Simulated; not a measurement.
# BiGaTe2S, B3LYP: a self-consistent calculation at fixed positions

Program: an electronic-structure code (development build), plane waves with its own PAW datasets. The cell is a crystal's, with a point defect. It was generated, and needn't be a real material.

## Input

Lengths are in Å, energies in eV and positions fractional. Keys for the starting density, mixing and convergence are left out.

```yaml
crystal:
  lattice:
    - [0.850789, -3.950072, -0.011269]
    - [0.851232, -1.894304, -3.504604]
    - [8.727772, 3.923009, -0.006065]
  atoms:
    - { symbol: Bi, position: [0.786014, 0.61992, 0.181723] }
    - { symbol: Ga, position: [0.223002, 0.389822, 0.822568] }
    - { symbol: Te, position: [0.569705, 0.231033, 0.363861] }
    - { symbol: Te, position: [0.406485, 0.79597, 0.639572] }
    - { symbol: S, position: [0.988921, 0.012472, 0.007538] }
kpoints:
  mp_grid: { grid: [4, 4, 1], shift: [0, 0, 0] }
magnetization:
  spin_polarized: false
scf:
  occupations: { method: fermi_dirac, width: 0.0338 }
hamiltonian:
  pseudopotentials: { kind: paw }
  xc: b3lyp
basis:
  ecutwfc: 420
```

## Result

The hybrid ran on the mesh above. Its free energy and density were then corrected to a 5×5×2 mesh, by adding the change that a BLYP run showed between the two meshes.

- Free energy: -31100.1840 eV per cell, -6220.0368 eV per atom (its zero depends on the PAW datasets)
- Valence electrons: 66
- k-points at the start of the run: 10
- Spin: not polarised

Electrons near each atom are the smooth valence density's integral over a sphere (radii in Å: Bi 1.40, Ga 1.40, Te 1.40, S 1.32). The spheres may overlap, only waves up to 11 Å⁻¹ are summed, and the values aren't ionic charges.

| Atom | Electrons |
|---|---|
| Bi 1 | 12.82 |
| Ga 2 | 11.63 |
| Te 3 | 14.20 |
| Te 4 | 14.07 |
| S 5 | 5.27 |

Long-wave Fourier components of the smooth valence density, as its integral over the cell times exp(-iG·r), in electrons:

| h k l | d, Å | Re | Im |
|---|---|---|---|
| 0 0 1 | 9.286 | -2.72 | -1.45 |
| 0 0 2 | 4.643 | -13.6 | -0.17 |
| 0 1 0 | 3.498 | -6.52 | -0.60 |
| 1 1 0 | 3.487 | -5.16 | 1.17 |
| 1 0 -1 | 3.469 | -7.74 | 0.54 |
| 0 1 1 | 3.417 | -9.93 | 0.45 |
| 1 1 -1 | 3.407 | -12.2 | 0.63 |
| 1 0 0 | 3.394 | -11.2 | -1.92 |
| 0 1 -1 | 3.147 | -1.12 | -0.30 |
| 1 1 1 | 3.139 | -2.23 | 0.27 |
| 1 0 -2 | 3.122 | -0.45 | 2.17 |
| 0 0 3 | 3.095 | 2.57 | -0.58 |
| 0 1 2 | 2.977 | 36.5 | -3.42 |
| 1 1 -2 | 2.971 | 35.5 | 0.14 |

This state isn't known to be the ground state.
